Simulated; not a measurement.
# F6PdCs2, PBE: a self-consistent calculation at fixed positions

Program: an electronic-structure code (development build), plane waves with its own PAW datasets. The cell is a crystal's, with a point defect. It was generated, and needn't be a real material.

## Input

Lengths are in Å, energies in eV and positions fractional. Keys for the starting density, mixing and convergence are left out.

```yaml
crystal:
  lattice:
    - [-0.045057, 4.702275, 4.611795]
    - [4.576469, -0.029427, 4.596165]
    - [4.533788, 4.643964, 0.013254]
  atoms:
    - { symbol: F, position: [0.772182, 0.220366, 0.206593] }
    - { symbol: Pd, position: [0.176986, 0.798448, 0.246246] }
    - { symbol: F, position: [0.204835, 0.814891, 0.780257] }
    - { symbol: F, position: [0.803671, 0.21236, 0.752716] }
    - { symbol: F, position: [0.204668, 0.234513, 0.784286] }
    - { symbol: F, position: [0.798931, 0.807717, 0.183765] }
    - { symbol: F, position: [0.984826, 0.98451, 0.996755] }
    - { symbol: Cs, position: [0.255387, 0.234621, 0.216066] }
    - { symbol: Cs, position: [0.753905, 0.733286, 0.756648] }
kpoints:
  mp_grid: { grid: [4, 4, 4], shift: [0.0, 0.0, 0.0] }
magnetization:
  spin_polarized: false
scf:
  occupations: { method: fermi_dirac }
  lower_state_search: "off"
hamiltonian:
  pseudopotentials: { kind: paw }
  xc: pbe
basis:
  ecutwfc: 420
```

## Result

- Free energy: -23154.5066 eV per cell, -2572.7230 eV per atom (its zero depends on the PAW datasets)
- Energy extrapolated to zero smearing: -23154.3123 eV per cell
- Valence electrons: 78
- k-points at the start of the run: 36
- Spin: not polarised

Electrons near each atom are the smooth valence density's integral over a sphere (radii in Å: F 0.96, Pd 1.40, Cs 1.40). The spheres may overlap, only waves up to 11 Å⁻¹ are summed, and the values aren't ionic charges.

| Atom | Electrons |
|---|---|
| F 1 | 6.53 |
| Pd 2 | 16.91 |
| F 3 | 6.53 |
| F 4 | 6.53 |
| F 5 | 6.53 |
| F 6 | 6.54 |
| F 7 | 6.44 |
| Cs 8 | 6.68 |
| Cs 9 | 6.68 |

Long-wave Fourier components of the smooth valence density, as its integral over the cell times exp(-iG·r), in electrons:

| h k l | d, Å | Re | Im |
|---|---|---|---|
| 1 0 0 | 5.380 | 21.8 | -6.79 |
| 0 1 0 | 5.356 | 19.2 | 7.75 |
| 1 1 1 | 5.311 | 15.0 | -7.68 |
| 0 0 1 | 5.291 | 15.3 | -7.80 |
| 1 0 1 | 4.687 | 1.62 | -2.02 |
| 1 1 0 | 4.597 | 17.8 | 3.03 |
| 0 1 1 | 4.577 | 17.5 | -3.61 |
| 1 -1 0 | 3.306 | 0.07 | -6.97 |
| 2 1 1 | 3.292 | -1.69 | -1.04 |
| 0 1 -1 | 3.272 | -3.23 | 3.66 |
| 1 0 -1 | 3.244 | 9.21 | 3.69 |
| 1 1 2 | 3.244 | -4.50 | 1.30 |
| 1 2 1 | 3.243 | 10.2 | 5.23 |
| 2 0 1 | 2.835 | -3.42 | 4.07 |

This state isn't known to be the ground state.
